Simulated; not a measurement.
# PbO2K2Cl4, a composed functional: a self-consistent calculation at fixed positions

Program: an electronic-structure code (development build), plane waves with its own PAW datasets. The cell is a known structure type with other elements put in, then strained and with its atoms displaced. It was generated, and needn't be a real material.

## Input

Lengths are in Å, energies in eV and positions fractional. Keys for the starting density, mixing and convergence are left out.

```yaml
crystal:
  lattice:
    - [-3.560528, 3.542166, 4.43022]
    - [3.551039, -3.550785, 4.429526]
    - [3.545017, 3.535274, -4.437105]
  atoms:
    - { symbol: Pb, position: [0.00461, 0.975974, 0.988861] }
    - { symbol: O, position: [0.204127, 0.20135, 0.982932] }
    - { symbol: O, position: [0.768789, 0.772098, 0.003738] }
    - { symbol: K, position: [0.771552, 0.239966, 0.522037] }
    - { symbol: K, position: [0.273572, 0.734055, 0.525702] }
    - { symbol: Cl, position: [0.232121, 0.232808, 0.448914] }
    - { symbol: Cl, position: [0.244127, 0.779938, 0.979716] }
    - { symbol: Cl, position: [0.7906, 0.749316, 0.537963] }
    - { symbol: Cl, position: [0.76393, 0.225527, 0.978611] }
kpoints:
  mp_grid: { grid: [3, 3, 4], shift: [0.5, 0.5, 0.5] }
magnetization:
  spin_polarized: false
scf:
  occupations: { method: fermi_dirac }
  lower_state_search: "off"
hamiltonian:
  pseudopotentials: { kind: paw }
  xc:
    exchange: { pbe: { weight: 1.0, kappa: 0.451, mu: 0.1811 } }
    correlation: lda
basis:
  ecutwfc: 420
```

## Result

- Free energy: -20494.6773 eV per cell, -2277.1864 eV per atom (its zero depends on the PAW datasets)
- Energy extrapolated to zero smearing: -20494.5076 eV per cell
- Valence electrons: 72
- k-points at the start of the run: 18
- Spin: not polarised

Electrons near each atom are the smooth valence density's integral over a sphere (radii in Å: Pb 1.40, O 0.95, K 1.40, Cl 1.28). The spheres may overlap, only waves up to 11 Å⁻¹ are summed, and the values aren't ionic charges.

| Atom | Electrons |
|---|---|
| Pb 1 | 12.91 |
| O 2 | 5.51 |
| O 3 | 5.44 |
| K 4 | 7.80 |
| K 5 | 7.81 |
| Cl 6 | 6.30 |
| Cl 7 | 6.40 |
| Cl 8 | 6.34 |
| Cl 9 | 6.23 |

Long-wave Fourier components of the smooth valence density, as its integral over the cell times exp(-iG·r), in electrons:

| h k l | d, Å | Re | Im |
|---|---|---|---|
| 1 0 -1 | 5.544 | 14.3 | -1.25 |
| 0 1 -1 | 5.535 | 17.7 | 0.78 |
| 0 1 0 | 5.533 | 15.7 | 1.81 |
| 1 0 0 | 5.524 | 16.0 | -0.26 |
| 1 -1 0 | 5.022 | 8.09 | -0.11 |
| 0 0 1 | 5.000 | 8.26 | 4.29 |
| 1 1 -1 | 4.430 | 7.30 | -4.26 |
| 1 -1 -1 | 3.548 | 12.8 | -0.75 |
| 1 -1 1 | 3.539 | 12.8 | -5.08 |
| 2 0 -1 | 3.322 | 10.1 | -3.65 |
| 0 2 -1 | 3.322 | 9.99 | 6.01 |
| 1 1 -2 | 3.321 | 9.79 | 0.06 |
| 1 1 0 | 3.311 | 10.6 | -1.30 |
| 2 -1 -1 | 2.992 | 5.61 | -1.52 |

This state isn't known to be the ground state.
